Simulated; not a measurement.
# CdBr2, a composed functional: a self-consistent calculation at fixed positions

Program: an electronic-structure code (development build), plane waves with its own PAW datasets. The cell is a known structure type with other elements put in, at an estimated volume. It was generated, and needn't be a real material.

## Input

Lengths are in Å, energies in eV and positions fractional. Keys for the starting density, mixing and convergence are left out.

```yaml
crystal:
  lattice:
    - [1.252465, -3.851267, 0.0]
    - [0.0, 2.129288, -3.444863]
    - [6.54745, 0.0, 0.0]
  atoms:
    - { symbol: Cd, position: [0.0, 0.0, 0.0] }
    - { symbol: Br, position: [0.5, 0.75, 0.75] }
    - { symbol: Br, position: [0.5, 0.25, 0.25] }
kpoints:
  mp_grid: { grid: [6, 5, 3], shift: [0.0, 0.5, 0.5] }
magnetization:
  spin_polarized: false
scf:
  occupations: { method: fermi_dirac }
  lower_state_search: "off"
hamiltonian:
  pseudopotentials: { kind: paw }
  xc: { exchange: { pbe: 0.32, rpw86: 0.68 }, correlation: vwn5 }
basis:
  ecutwfc: 420
```

## Result

- Free energy: -14037.9045 eV per cell, -4679.3015 eV per atom (its zero depends on the PAW datasets)
- Energy extrapolated to zero smearing: -14037.9045 eV per cell
- Valence electrons: 34
- k-points at the start of the run: 46
- Spin: not polarised

Electrons near each atom are the smooth valence density's integral over a sphere (radii in Å: Cd 1.40, Br 1.40). The spheres may overlap, only waves up to 11 Å⁻¹ are summed, and the values aren't ionic charges.

| Atom | Electrons |
|---|---|
| Cd 1 | 18.59 |
| Br 2 | 6.11 |
| Br 3 | 6.11 |

Long-wave Fourier components of the smooth valence density, as its integral over the cell times exp(-iG·r), in electrons:

| h k l | d, Å | Re | Im |
|---|---|---|---|
| 0 0 1 | 6.116 | 17.8 | 0.00 |
| 0 1 0 | 3.445 | 14.5 | 0.00 |
| 1 -1 0 | 3.445 | 14.5 | 0.00 |
| 1 0 1 | 3.445 | 14.5 | 0.00 |
| 0 1 1 | 3.276 | 7.47 | 0.00 |
| 1 -1 1 | 3.276 | 7.47 | 0.00 |
| 1 0 0 | 3.276 | 7.47 | 0.00 |
| 0 0 2 | 3.058 | 7.69 | 0.00 |
| 1 -1 -1 | 2.786 | 17.8 | 0.00 |
| 0 1 -1 | 2.786 | 17.8 | 0.00 |
| 1 0 2 | 2.786 | 17.8 | 0.00 |
| 0 1 2 | 2.535 | 11.8 | 0.00 |
| 1 0 -1 | 2.535 | 11.8 | 0.00 |
| 1 -1 2 | 2.535 | 11.8 | 0.00 |

This state isn't known to be the ground state.
